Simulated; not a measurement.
# YSnNi, r2SCAN: a self-consistent calculation at fixed positions

Program: an electronic-structure code (development build), plane waves with its own PAW datasets. The system is an isolated atom, molecule or cluster in a periodic box.

## Input

Lengths are in Å, energies in eV and positions fractional. Keys for the starting density, mixing and convergence are left out.

```yaml
crystal:
  lattice:
    - [11.421765, 0.0, 0.0]
    - [0.0, 11.691334, 0.0]
    - [0.0, 0.0, 13.501229]
  atoms:
    - { symbol: "Y", position: [0.45475195, 0.434818344, 0.445298877] }
    - { symbol: Sn, position: [0.594043146, 0.603403377, 0.343431221] }
    - { symbol: Ni, position: [0.405956854, 0.396596623, 0.656568779], spin: 2 }
kpoints:
  mp_grid: { grid: [1, 1, 1], shift: [0.0, 0.0, 0.0] }
magnetization:
  spin_polarized: true
scf:
  occupations: { method: fermi_dirac }
hamiltonian:
  pseudopotentials: { kind: paw }
  xc: r2scan
basis:
  ecutwfc: 500
```

## Result

- Free energy: -15735.6782 eV per cell, -5245.2261 eV per atom (its zero depends on the PAW datasets)
- Energy extrapolated to zero smearing: -15735.6686 eV per cell
- Valence electrons: 43
- k-points at the start of the run: 1
- Spin: collinear
- Total spin moment of the cell: about 3.0 μB

Electrons near each atom are the smooth valence density's integral over a sphere (radii in Å: Y 1.40, Sn 1.40, Ni 1.38). The spheres may overlap, only waves up to 11 Å⁻¹ are summed, and the values aren't ionic charges. The spin moments are the program's own, from other spheres that don't overlap.

| Atom | Electrons | Spin moment, μB |
|---|---|---|
| Y 1 | 8.74 | -0.01 |
| Sn 2 | 12.12 | 0.52 |
| Ni 3 | 16.96 | 1.18 |

Long-wave Fourier components of the smooth valence density, as its integral over the cell times exp(-iG·r), in electrons:

| h k l | d, Å | Re | Im |
|---|---|---|---|
| 0 0 1 | 13.501 | -27.1 | 0.05 |
| 0 1 0 | 11.691 | -34.1 | -6.40 |
| 1 0 0 | 11.422 | -35.5 | -5.05 |
| 0 1 1 | 8.838 | 35.9 | 5.11 |
| 0 1 -1 | 8.838 | 7.62 | 4.94 |
| 1 0 1 | 8.720 | 35.9 | 3.96 |
| 1 0 -1 | 8.720 | 9.42 | 3.79 |
| 1 1 0 | 8.170 | 17.1 | 9.95 |
| 1 -1 0 | 8.170 | 39.6 | -1.43 |
| 1 1 1 | 6.990 | -33.3 | -8.85 |
| 1 1 -1 | 6.990 | 9.58 | -6.58 |
| 1 -1 1 | 6.990 | -23.8 | 1.88 |
| 1 -1 -1 | 6.990 | -25.9 | 0.54 |
| 0 0 2 | 6.751 | -4.33 | 1.17 |

This state isn't known to be the ground state.
